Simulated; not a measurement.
# Tb4Bi2S10, a composed functional: a self-consistent calculation at fixed positions

Program: an electronic-structure code (development build), plane waves with its own PAW datasets. The cell is a known structure type with other elements put in, at an estimated volume. It was generated, and needn't be a real material.

## Input

Lengths are in Å, energies in eV and positions fractional. Keys for the starting density, mixing and convergence are left out.

```yaml
crystal:
  lattice:
    - [7.8482456, 0.0, 0.0]
    - [0.0, 11.43726459, 0.0]
    - [0.0, 0.0, 3.87032353]
  atoms:
    - { symbol: Tb, position: [0.46598, 0.17285, 0.5] }
    - { symbol: Tb, position: [0.53402, 0.82715, 0.5] }
    - { symbol: Tb, position: [0.96598, 0.32715, 0.5] }
    - { symbol: Tb, position: [0.03402, 0.67285, 0.5] }
    - { symbol: Bi, position: [0.0, 0.0, 0.0] }
    - { symbol: Bi, position: [0.5, 0.5, 0.0] }
    - { symbol: S, position: [0.82826, 0.09314, 0.5] }
    - { symbol: S, position: [0.17174, 0.90686, 0.5] }
    - { symbol: S, position: [0.32826, 0.40686, 0.5] }
    - { symbol: S, position: [0.67174, 0.59314, 0.5] }
    - { symbol: S, position: [0.17306, 0.1951, 0.0] }
    - { symbol: S, position: [0.82694, 0.8049, 0.0] }
    - { symbol: S, position: [0.67306, 0.3049, 0.0] }
    - { symbol: S, position: [0.32694, 0.6951, 0.0] }
    - { symbol: S, position: [0.5, 0.0, 0.0] }
    - { symbol: S, position: [0.0, 0.5, 0.0] }
kpoints:
  mp_grid: { grid: [3, 2, 5], shift: [0.5, 0.5, 0.5] }
magnetization:
  spin_polarized: false
scf:
  occupations: { method: cold, width: 0.0708 }
  lower_state_search: "off"
hamiltonian:
  pseudopotentials: { kind: paw }
  xc: { exchange: { slater: 0.62, pbe: 0.38 }, correlation: lda }
basis:
  ecutwfc: 420
```

## Result

- Free energy: -72731.0039 eV per cell, -4545.6877 eV per atom (its zero depends on the PAW datasets)
- Energy extrapolated to zero smearing: -72730.9914 eV per cell
- Valence electrons: 166
- k-points at the start of the run: 6
- Spin: not polarised

Electrons near each atom are the smooth valence density's integral over a sphere (radii in Å: Tb 1.40, Bi 1.40, S 1.32). The spheres may overlap, only waves up to 11 Å⁻¹ are summed, and the values aren't ionic charges.

| Atom | Electrons |
|---|---|
| Tb 1 | 16.80 |
| Tb 2 | 16.80 |
| Tb 3 | 16.80 |
| Tb 4 | 16.80 |
| Bi 5 | 12.90 |
| Bi 6 | 12.90 |
| S 7 | 5.36 |
| S 8 | 5.36 |
| S 9 | 5.36 |
| S 10 | 5.36 |
| S 11 | 5.31 |
| S 12 | 5.31 |
| S 13 | 5.31 |
| S 14 | 5.31 |
| S 15 | 5.33 |
| S 16 | 5.33 |

Long-wave Fourier components of the smooth valence density, as its integral over the cell times exp(-iG·r), in electrons:

| h k l | d, Å | Re | Im |
|---|---|---|---|
| 1 1 0 | 6.471 | -3.98 | 0.00 |
| 1 -1 0 | 6.471 | -3.98 | 0.00 |
| 0 2 0 | 5.719 | -9.82 | 0.00 |
| 1 2 0 | 4.622 | -6.16 | 0.00 |
| 1 -2 0 | 4.622 | 6.16 | 0.00 |
| 2 0 0 | 3.924 | 60.8 | 0.00 |
| 0 0 1 | 3.870 | -27.7 | 0.00 |
| 2 1 0 | 3.712 | 15.0 | 0.00 |
| 2 -1 0 | 3.712 | -15.0 | 0.00 |
| 1 3 0 | 3.429 | 54.4 | 0.00 |
| 1 -3 0 | 3.429 | 54.4 | 0.00 |
| 1 1 1 | 3.322 | 30.8 | 0.00 |
| 1 1 -1 | 3.322 | 30.8 | 0.00 |
| 1 -1 1 | 3.322 | 30.8 | 0.00 |

This state isn't known to be the ground state.
